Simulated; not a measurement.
# Er3In3Rh3, r2SCAN: a self-consistent calculation at fixed positions

Program: an electronic-structure code (development build), plane waves with its own PAW datasets. The cell is a slab in vacuum. It was generated, and needn't be a real material.

## Input

Lengths are in Å, energies in eV and positions fractional. Keys for the starting density, mixing and convergence are left out.

```yaml
crystal:
  lattice:
    - [7.289156, 0.0, 0.0]
    - [-3.689722, 6.352861, 0.0]
    - [0.0, 0.0, 11.112873]
  atoms:
    - { symbol: Er, position: [0.587451, 0.000191, 0.248731] }
    - { symbol: Er, position: [0.41149, 0.417207, 0.244311] }
    - { symbol: Er, position: [0.999026, 0.585274, 0.252298] }
    - { symbol: In, position: [0.249792, 0.006974, 0.080888] }
    - { symbol: In, position: [0.76186, 0.760422, 0.084025] }
    - { symbol: In, position: [0.989156, 0.240156, 0.080746] }
    - { symbol: Rh, position: [0.992665, 0.998272, 0.246089] }
    - { symbol: Rh, position: [0.321512, 0.661477, 0.084807] }
    - { symbol: Rh, position: [0.665416, 0.32647, 0.086932] }
kpoints:
  mp_grid: { grid: [3, 3, 1], shift: [0.0, 0.0, 0.0] }
magnetization:
  spin_polarized: false
scf:
  occupations: { method: fermi_dirac }
  lower_state_search: standard
hamiltonian:
  pseudopotentials: { kind: paw }
  xc: r2scan
basis:
  ecutwfc: 500
```

## Result

- Free energy: -72370.2851 eV per cell, -8041.1428 eV per atom (its zero depends on the PAW datasets)
- Energy extrapolated to zero smearing: -72369.6205 eV per cell
- Valence electrons: 156
- k-points at the start of the run: 5
- Spin: not polarised

Electrons near each atom are the smooth valence density's integral over a sphere (radii in Å: Er 1.40, In 1.40, Rh 1.40). The spheres may overlap, only waves up to 11 Å⁻¹ are summed, and the values aren't ionic charges.

| Atom | Electrons |
|---|---|
| Er 1 | 20.01 |
| Er 2 | 20.00 |
| Er 3 | 19.99 |
| In 4 | 11.56 |
| In 5 | 11.58 |
| In 6 | 11.59 |
| Rh 7 | 16.39 |
| Rh 8 | 16.18 |
| Rh 9 | 16.22 |

Long-wave Fourier components of the smooth valence density, as its integral over the cell times exp(-iG·r), in electrons:

| h k l | d, Å | Re | Im |
|---|---|---|---|
| 0 0 1 | 11.113 | 61.8 | -115 |
| 0 1 0 | 6.353 | -1.34 | -0.67 |
| 1 -1 0 | 6.342 | -3.16 | 1.22 |
| 1 0 0 | 6.303 | -0.72 | 0.87 |
| 0 0 2 | 5.556 | -41.3 | -56.2 |
| 0 1 1 | 5.515 | -2.06 | -0.89 |
| 0 1 -1 | 5.515 | -1.92 | -1.89 |
| 1 -1 1 | 5.508 | -1.81 | 1.31 |
| 1 -1 -1 | 5.508 | -4.00 | -0.87 |
| 1 0 1 | 5.483 | -1.55 | -0.37 |
| 1 0 -1 | 5.483 | -3.72 | -0.30 |
| 0 1 2 | 4.182 | -2.96 | 1.42 |
| 0 1 -2 | 4.182 | 0.25 | -3.23 |
| 1 -1 2 | 4.179 | -2.53 | 1.01 |

This state isn't known to be the ground state.
